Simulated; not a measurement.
# O8Cu2Y2, PBE: a self-consistent calculation at fixed positions

Program: an electronic-structure code (development build), plane waves with its own PAW datasets. The cell is a known structure type with other elements put in, at an estimated volume. It was generated, and needn't be a real material.

## Input

Lengths are in Å, energies in eV and positions fractional. Keys for the starting density, mixing and convergence are left out.

```yaml
crystal:
  lattice:
    - [-0.355642, 0.0, 5.010476]
    - [5.37201, 0.0, 0.0]
    - [2.508184, 5.562163, 2.505238]
  atoms:
    - { symbol: O, position: [0.2738, 0.9335, 0.4178] }
    - { symbol: O, position: [0.8084, 0.6487, 0.4178] }
    - { symbol: O, position: [0.7262, 0.0665, 0.5822] }
    - { symbol: O, position: [0.1916, 0.3513, 0.5822] }
    - { symbol: Cu, position: [0.1453, 0.8953, 0.2094] }
    - { symbol: Cu, position: [0.8547, 0.1047, 0.7906] }
    - { symbol: "Y", position: [0.6196, 0.3696, 0.2608] }
    - { symbol: "Y", position: [0.3804, 0.6304, 0.7392] }
    - { symbol: O, position: [0.0119, 0.1887, 0.0756] }
    - { symbol: O, position: [0.4125, 0.7357, 0.0756] }
    - { symbol: O, position: [0.9881, 0.8113, 0.9244] }
    - { symbol: O, position: [0.5875, 0.2643, 0.9244] }
kpoints:
  mp_grid: { grid: [4, 4, 3], shift: [0.5, 0.0, 0.0] }
magnetization:
  spin_polarized: false
scf:
  occupations: { method: methfessel_paxton, width: 0.0124 }
  lower_state_search: "off"
hamiltonian:
  pseudopotentials: { kind: paw }
  xc: pbe
basis:
  ecutwfc: 420
```

## Result

- Free energy: -25481.1637 eV per cell, -2123.4303 eV per atom (its zero depends on the PAW datasets)
- Energy extrapolated to zero smearing: -25481.1637 eV per cell
- Valence electrons: 108
- k-points at the start of the run: 24
- Spin: not polarised

Electrons near each atom are the smooth valence density's integral over a sphere (radii in Å: O 0.95, Cu 1.40, Y 1.40). The spheres may overlap, only waves up to 11 Å⁻¹ are summed, and the values aren't ionic charges.

| Atom | Electrons |
|---|---|
| O 1 | 5.56 |
| O 2 | 5.56 |
| O 3 | 5.56 |
| O 4 | 5.56 |
| Cu 5 | 20.07 |
| Cu 6 | 20.07 |
| Y 7 | 8.77 |
| Y 8 | 8.77 |
| O 9 | 5.56 |
| O 10 | 5.56 |
| O 11 | 5.56 |
| O 12 | 5.56 |

Long-wave Fourier components of the smooth valence density, as its integral over the cell times exp(-iG·r), in electrons:

| h k l | d, Å | Re | Im |
|---|---|---|---|
| 0 0 1 | 5.562 | 7.91 | 0.00 |
| 0 1 0 | 4.828 | 22.4 | 0.00 |
| 0 1 1 | 4.828 | 22.4 | 0.00 |
| 1 0 0 | 4.569 | 13.0 | 0.00 |
| 1 0 1 | 4.569 | -13.0 | 0.00 |
| 1 -1 1 | 3.136 | -39.1 | 0.00 |
| 1 -1 -1 | 3.136 | 39.1 | 0.00 |
| 0 1 2 | 3.049 | -8.85 | 0.00 |
| 0 1 -1 | 3.049 | -8.85 | 0.00 |
| 1 1 0 | 2.985 | 39.7 | 0.00 |
| 1 1 2 | 2.985 | -39.7 | 0.00 |
| 1 0 2 | 2.981 | -21.6 | 0.00 |
| 1 0 -1 | 2.981 | 21.6 | 0.00 |
| 0 0 2 | 2.781 | -15.1 | 0.00 |

This state isn't known to be the ground state.
